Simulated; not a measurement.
# Au2Pr, PBE +U: a self-consistent calculation at fixed positions

Program: an electronic-structure code (development build), plane waves with its own PAW datasets. The cell is a known structure type with other elements put in, then strained and with its atoms displaced. It was generated, and needn't be a real material.

## Input

Lengths are in Å, energies in eV and positions fractional. Keys for the starting density, mixing and convergence are left out.

```yaml
crystal:
  lattice:
    - [0.015302, 3.727848, -0.003071]
    - [3.734065, 0.015302, 0.017621]
    - [1.853175, 1.875323, -4.551912]
  atoms:
    - { symbol: Au, position: [0.322788, 0.325197, 0.327837] }
    - { symbol: Au, position: [0.637608, 0.638957, 0.676683] }
    - { symbol: Pr, position: [0.979805, 0.989125, 0.063271], spin: 2.0 }
kpoints:
  mp_grid: { grid: [5, 5, 4], shift: [0.0, 0.5, 0.5] }
magnetization:
  spin_polarized: true
scf:
  occupations: { method: methfessel_paxton, width: 0.0691 }
hamiltonian:
  pseudopotentials: { kind: paw }
  xc: pbe
  hubbard:
    projectors: all-electron-ortho-atomic
    sites: [{ species: Pr, l: f, u_eff: 6.39 }]
basis:
  ecutwfc: 420
```

## Result

- Free energy: -33234.0662 eV per cell, -11078.0221 eV per atom (its zero depends on the PAW datasets)
- Energy extrapolated to zero smearing: -33234.0662 eV per cell
- Valence electrons: 51
- k-points at the start of the run: 50
- Spin: collinear
- Total spin moment of the cell: about 2.1 μB

Electrons near each atom are the smooth valence density's integral over a sphere (radii in Å: Au 1.40, Pr 1.40). The spheres may overlap, only waves up to 11 Å⁻¹ are summed, and the values aren't ionic charges. The spin moments are the program's own, from other spheres that don't overlap.

| Atom | Electrons | Spin moment, μB |
|---|---|---|
| Au 1 | 17.99 | 0.00 |
| Au 2 | 17.90 | -0.01 |
| Pr 3 | 10.55 | 1.97 |

Eigenvalues of the Hubbard occupation matrices (spin up; spin down):

- Pr 3 4f: 0.01 0.01 0.01 0.01 0.01 0.99 1.00; 0.00 0.00 0.01 0.01 0.01 0.01 0.01

Long-wave Fourier components of the smooth valence density, as its integral over the cell times exp(-iG·r), in electrons:

| h k l | d, Å | Re | Im |
|---|---|---|---|
| 0 0 1 | 4.559 | -5.96 | -3.15 |
| 0 1 0 | 3.467 | -7.73 | -1.16 |
| 1 0 1 | 3.453 | -6.39 | -3.24 |
| 1 0 0 | 3.449 | -7.67 | -0.93 |
| 0 1 1 | 3.444 | -6.44 | -3.45 |
| 1 1 1 | 2.649 | 24.6 | 3.67 |
| 1 -1 0 | 2.627 | 25.0 | 0.50 |
| 0 1 -1 | 2.368 | 21.1 | 3.88 |
| 1 0 2 | 2.358 | 20.7 | -0.47 |
| 1 0 -1 | 2.354 | 20.8 | 4.24 |
| 0 1 2 | 2.346 | 20.5 | -0.83 |
| 1 1 0 | 2.296 | -3.14 | -0.91 |
| 1 1 2 | 2.285 | -5.85 | -3.82 |
| 1 -1 1 | 2.284 | -4.54 | -1.14 |

This state isn't known to be the ground state. An open f shell has many self-consistent states, and a run often ends in a higher one.
